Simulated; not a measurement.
# S6, PBE: a self-consistent calculation at fixed positions

Program: an electronic-structure code (development build), plane waves with its own PAW datasets. The cell is strained, with displaced atoms. It was generated, and needn't be a real material.

## Input

Lengths are in Å, energies in eV and positions fractional. Keys for the starting density, mixing and convergence are left out.

```yaml
crystal:
  lattice:
    - [5.265465, 3.246533, 1.554415]
    - [-5.064449, 3.042902, 1.235447]
    - [-0.075841, -6.313818, 1.448761]
  atoms:
    - { symbol: S, position: [0.574701, 0.355218, 0.258255] }
    - { symbol: S, position: [0.234461, 0.594562, 0.377218] }
    - { symbol: S, position: [0.375977, 0.26505, 0.594692] }
    - { symbol: S, position: [0.401364, 0.642033, 0.763932] }
    - { symbol: S, position: [0.728816, 0.393424, 0.620014] }
    - { symbol: S, position: [0.644424, 0.729314, 0.436258] }
kpoints:
  mp_grid: { grid: [5, 5, 5], shift: [0.5, 0.5, 0.5] }
magnetization:
  spin_polarized: false
scf:
  occupations: { method: fermi_dirac }
  lower_state_search: "off"
hamiltonian:
  pseudopotentials: { kind: paw }
  xc: pbe
basis:
  ecutwfc: 420
```

## Result

- Free energy: -5410.0837 eV per cell, -901.6806 eV per atom (its zero depends on the PAW datasets)
- Energy extrapolated to zero smearing: -5410.0836 eV per cell
- Valence electrons: 36
- k-points at the start of the run: 63
- Spin: not polarised

Electrons near each atom are the smooth valence density's integral over a sphere (radii in Å: S 1.32). The spheres may overlap, only waves up to 11 Å⁻¹ are summed, and the values aren't ionic charges.

| Atom | Electrons |
|---|---|
| S 1 | 6.14 |
| S 2 | 5.42 |
| S 3 | 5.79 |
| S 4 | 5.68 |
| S 5 | 5.81 |
| S 6 | 5.89 |

Long-wave Fourier components of the smooth valence density, as its integral over the cell times exp(-iG·r), in electrons:

| h k l | d, Å | Re | Im |
|---|---|---|---|
| 1 0 -1 | 5.472 | 3.73 | 0.09 |
| 0 1 -1 | 5.286 | 5.17 | 0.20 |
| 1 -1 0 | 5.155 | 3.26 | -0.90 |
| 1 0 0 | 3.917 | -10.9 | -0.13 |
| 0 0 1 | 3.882 | -11.2 | 0.54 |
| 0 1 0 | 3.739 | -10.4 | -0.26 |
| 1 -1 1 | 3.162 | -2.34 | 0.88 |
| 1 1 -2 | 3.151 | -5.92 | -1.34 |
| 1 1 -1 | 3.132 | -1.79 | -0.70 |
| 2 -1 -1 | 3.068 | -5.83 | -2.21 |
| 1 -1 -1 | 3.044 | -0.77 | 0.67 |
| 1 -2 1 | 2.969 | -4.92 | 0.61 |
| 2 0 -1 | 2.765 | 9.46 | 1.48 |
| 0 1 -2 | 2.745 | 8.55 | 1.15 |

This state isn't known to be the ground state.
